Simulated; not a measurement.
# Fe3O9Bi3, a composed functional: a self-consistent calculation at fixed positions

Program: an electronic-structure code (development build), plane waves with its own PAW datasets. The cell is a slab in vacuum. It was generated, and needn't be a real material.

## Input

Lengths are in Å, energies in eV and positions fractional. Keys for the starting density, mixing and convergence are left out.

```yaml
crystal:
  lattice:
    - [3.866415, 0.0, 0.0]
    - [0.042425, -3.887978, 0.0]
    - [0.0, 0.0, 26.93234916]
  atoms:
    - { symbol: Fe, position: [0.531156, 0.471355, 0.31560559] }
    - { symbol: Fe, position: [0.478415, 0.493232, 0.46481644] }
    - { symbol: Fe, position: [0.499928, 0.48825, 0.61061882] }
    - { symbol: O, position: [0.484343, 0.002329, 0.32008358] }
    - { symbol: O, position: [0.487135, 0.023059, 0.46447377] }
    - { symbol: O, position: [0.511848, 0.053275, 0.61192371] }
    - { symbol: O, position: [0.96718, 0.516364, 0.32271499] }
    - { symbol: O, position: [0.00338, 0.524631, 0.46410169] }
    - { symbol: O, position: [0.033815, 0.508545, 0.6110333] }
    - { symbol: O, position: [0.499817, 0.502172, 0.39006305] }
    - { symbol: O, position: [0.516442, 0.543352, 0.53940455] }
    - { symbol: O, position: [0.491868, 0.53306, 0.68014573] }
    - { symbol: Bi, position: [0.984808, 0.986653, 0.38893035] }
    - { symbol: Bi, position: [0.012749, 0.01315, 0.54526531] }
    - { symbol: Bi, position: [0.021341, 0.039586, 0.68439441] }
kpoints:
  mp_grid: { grid: [5, 5, 1], shift: [0.5, 0.0, 0.0] }
magnetization:
  spin_polarized: false
scf:
  occupations: { method: fermi_dirac, width: 0.1398 }
  lower_state_search: "off"
hamiltonian:
  pseudopotentials: { kind: paw }
  xc:
    exchange: { pbe: { weight: 1.0, kappa: 0.949, mu: 0.2673 } }
    correlation: lda
efield:
  axis: 3
  dipole_correction: true
  amplitude: 0.223
basis:
  ecutwfc: 420
```

## Result

- Free energy: -56535.4702 eV per cell, -3769.0313 eV per atom (its zero depends on the PAW datasets)
- Energy extrapolated to zero smearing: -56534.9614 eV per cell
- Valence electrons: 147
- k-points at the start of the run: 13
- Spin: not polarised

Electrons near each atom are the smooth valence density's integral over a sphere (radii in Å: Fe 1.40, O 0.95, Bi 1.40). The spheres may overlap, only waves up to 11 Å⁻¹ are summed, and the values aren't ionic charges.

| Atom | Electrons |
|---|---|
| Fe 1 | 16.48 |
| Fe 2 | 16.53 |
| Fe 3 | 17.33 |
| O 4 | 5.63 |
| O 5 | 5.67 |
| O 6 | 5.76 |
| O 7 | 5.69 |
| O 8 | 5.67 |
| O 9 | 5.72 |
| O 10 | 5.64 |
| O 11 | 5.67 |
| O 12 | 5.58 |
| Bi 13 | 12.38 |
| Bi 14 | 12.41 |
| Bi 15 | 12.47 |

Long-wave Fourier components of the smooth valence density, as its integral over the cell times exp(-iG·r), in electrons:

| h k l | d, Å | Re | Im |
|---|---|---|---|
| 0 0 1 | 26.932 | -105 | -2.36 |
| 0 0 2 | 13.466 | 19.0 | -0.18 |
| 0 0 3 | 8.977 | 33.0 | 5.64 |
| 0 0 4 | 6.733 | -22.6 | -5.95 |
| 0 0 5 | 5.386 | -10.7 | -3.91 |
| 0 0 6 | 4.489 | 17.5 | 18.3 |
| 0 1 0 | 3.888 | -24.4 | -4.55 |
| 1 0 0 | 3.866 | -24.2 | -0.83 |
| 0 1 1 | 3.848 | 19.2 | 10.6 |
| 0 1 -1 | 3.848 | 16.4 | -6.11 |
| 0 0 7 | 3.848 | 4.42 | -24.9 |
| 1 0 1 | 3.827 | 22.3 | 10.2 |
| 1 0 -1 | 3.827 | 12.8 | -6.96 |
| 0 1 2 | 3.735 | -6.55 | -1.24 |

This state isn't known to be the ground state.
